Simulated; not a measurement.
# Co6Ho3Si6, PBE: a self-consistent calculation at fixed positions

Program: an electronic-structure code (development build), plane waves with its own PAW datasets. The cell is a slab in vacuum. It was generated, and needn't be a real material.

## Input

Lengths are in Å, energies in eV and positions fractional. Keys for the starting density, mixing and convergence are left out.

```yaml
crystal:
  lattice:
    - [3.880693, 0.0, 0.0]
    - [-0.012752, -3.906629, 0.0]
    - [0.0, 0.0, 30.21198434]
  atoms:
    - { symbol: Co, position: [0.529878, 0.087637, 0.36392343] }
    - { symbol: Co, position: [0.96003, 0.590363, 0.52362174] }
    - { symbol: Co, position: [0.497498, 0.073084, 0.68801224] }
    - { symbol: Co, position: [0.030901, 0.590988, 0.36812342] }
    - { symbol: Co, position: [0.497015, 0.08049, 0.5194389] }
    - { symbol: Co, position: [0.981332, 0.596439, 0.68777386] }
    - { symbol: Ho, position: [0.067109, 0.059179, 0.28134531] }
    - { symbol: Ho, position: [0.467076, 0.531195, 0.44271487] }
    - { symbol: Ho, position: [0.004229, 0.111538, 0.59799024] }
    - { symbol: Si, position: [0.520974, 0.585527, 0.32012106] }
    - { symbol: Si, position: [0.038144, 0.083272, 0.48008434] }
    - { symbol: Si, position: [0.442098, 0.661061, 0.64027571] }
    - { symbol: Si, position: [0.017757, 0.081586, 0.40407031] }
    - { symbol: Si, position: [0.44081, 0.61003, 0.56184527] }
    - { symbol: Si, position: [0.962568, 0.191677, 0.71865469] }
kpoints:
  mp_grid: { grid: [5, 5, 1], shift: [0.5, 0.5, 0.0] }
magnetization:
  spin_polarized: false
scf:
  occupations: { method: fermi_dirac }
  lower_state_search: "off"
hamiltonian:
  pseudopotentials: { kind: paw }
  xc: pbe
efield:
  axis: 3
  dipole_correction: true
basis:
  ecutwfc: 420
```

## Result

- Free energy: -68527.7703 eV per cell, -4568.5180 eV per atom (its zero depends on the PAW datasets)
- Energy extrapolated to zero smearing: -68526.6504 eV per cell
- Valence electrons: 189
- k-points at the start of the run: 13
- Spin: not polarised

Electrons near each atom are the smooth valence density's integral over a sphere (radii in Å: Co 1.39, Ho 1.40, Si 1.40). The spheres may overlap, only waves up to 11 Å⁻¹ are summed, and the values aren't ionic charges.

| Atom | Electrons |
|---|---|
| Co 1 | 17.01 |
| Co 2 | 17.08 |
| Co 3 | 17.01 |
| Co 4 | 17.03 |
| Co 5 | 17.12 |
| Co 6 | 17.14 |
| Ho 7 | 18.95 |
| Ho 8 | 19.12 |
| Ho 9 | 19.03 |
| Si 10 | 3.53 |
| Si 11 | 3.99 |
| Si 12 | 3.72 |
| Si 13 | 4.06 |
| Si 14 | 3.96 |
| Si 15 | 4.44 |

Long-wave Fourier components of the smooth valence density, as its integral over the cell times exp(-iG·r), in electrons:

| h k l | d, Å | Re | Im |
|---|---|---|---|
| 0 0 1 | 30.212 | -126 | -3.01 |
| 0 0 2 | 15.106 | 9.15 | 2.45 |
| 0 0 3 | 10.071 | 38.9 | -2.65 |
| 0 0 4 | 7.553 | -3.31 | 2.53 |
| 0 0 5 | 6.042 | -33.6 | 9.67 |
| 0 0 6 | 5.035 | 21.3 | -32.4 |
| 0 0 7 | 4.316 | 5.90 | 37.9 |
| 0 1 0 | 3.907 | 12.6 | -9.80 |
| 1 0 0 | 3.881 | 14.1 | -6.96 |
| 0 1 1 | 3.874 | 0.27 | 2.49 |
| 0 1 -1 | 3.874 | 0.88 | 6.24 |
| 1 0 1 | 3.849 | -9.80 | 3.71 |
| 1 0 -1 | 3.849 | 7.38 | 1.44 |
| 0 1 2 | 3.782 | -25.6 | -9.46 |

This state isn't known to be the ground state.
